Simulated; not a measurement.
# Rb2OsCl6, PBEsol: a self-consistent calculation at fixed positions

Program: an electronic-structure code (development build), plane waves with its own PAW datasets. The cell is a known structure type with other elements put in, at an estimated volume. It was generated, and needn't be a real material.

## Input

Lengths are in Å, energies in eV and positions fractional. Keys for the starting density, mixing and convergence are left out.

```yaml
crystal:
  lattice:
    - [0.0, 5.00498895, 5.00498895]
    - [5.00498895, 0.0, 5.00498895]
    - [5.00498895, 5.00498895, 0.0]
  atoms:
    - { symbol: Rb, position: [0.25, 0.25, 0.25] }
    - { symbol: Rb, position: [0.75, 0.75, 0.75] }
    - { symbol: Os, position: [0.0, 0.0, 0.0] }
    - { symbol: Cl, position: [0.757, 0.243, 0.243] }
    - { symbol: Cl, position: [0.243, 0.757, 0.243] }
    - { symbol: Cl, position: [0.243, 0.757, 0.757] }
    - { symbol: Cl, position: [0.757, 0.243, 0.757] }
    - { symbol: Cl, position: [0.243, 0.243, 0.757] }
    - { symbol: Cl, position: [0.757, 0.757, 0.243] }
kpoints:
  mp_grid: { grid: [3, 3, 3], shift: [0.0, 0.0, 0.0] }
magnetization:
  spin_polarized: false
scf:
  occupations: { method: fermi_dirac, width: 0.0114 }
  lower_state_search: "off"
hamiltonian:
  pseudopotentials: { kind: paw }
  xc: pbesol
basis:
  ecutwfc: 420
```

## Result

- Free energy: -24059.8219 eV per cell, -2673.3135 eV per atom (its zero depends on the PAW datasets)
- Energy extrapolated to zero smearing: -24059.8163 eV per cell
- Valence electrons: 76
- k-points at the start of the run: 4
- Spin: not polarised

Electrons near each atom are the smooth valence density's integral over a sphere (radii in Å: Rb 1.40, Os 1.40, Cl 1.28). The spheres may overlap, only waves up to 11 Å⁻¹ are summed, and the values aren't ionic charges.

| Atom | Electrons |
|---|---|
| Rb 1 | 7.44 |
| Rb 2 | 7.44 |
| Os 3 | 14.57 |
| Cl 4 | 6.17 |
| Cl 5 | 6.17 |
| Cl 6 | 6.17 |
| Cl 7 | 6.17 |
| Cl 8 | 6.17 |
| Cl 9 | 6.17 |

Long-wave Fourier components of the smooth valence density, as its integral over the cell times exp(-iG·r), in electrons:

| h k l | d, Å | Re | Im |
|---|---|---|---|
| 0 0 1 | 5.779 | 14.9 | 0.00 |
| 0 1 0 | 5.779 | 14.9 | 0.00 |
| 1 0 0 | 5.779 | 14.9 | 0.00 |
| 1 1 1 | 5.779 | 14.9 | 0.00 |
| 0 1 1 | 5.005 | 10.7 | 0.00 |
| 1 0 1 | 5.005 | 10.7 | 0.00 |
| 1 1 0 | 5.005 | 10.7 | 0.00 |
| 0 1 -1 | 3.539 | 11.8 | 0.00 |
| 1 0 -1 | 3.539 | 11.8 | 0.00 |
| 1 1 2 | 3.539 | 11.8 | 0.00 |
| 1 2 1 | 3.539 | 11.8 | 0.00 |
| 1 -1 0 | 3.539 | 11.8 | 0.00 |
| 2 1 1 | 3.539 | 11.8 | 0.00 |
| 0 1 2 | 3.018 | 8.69 | 0.00 |

This state isn't known to be the ground state.
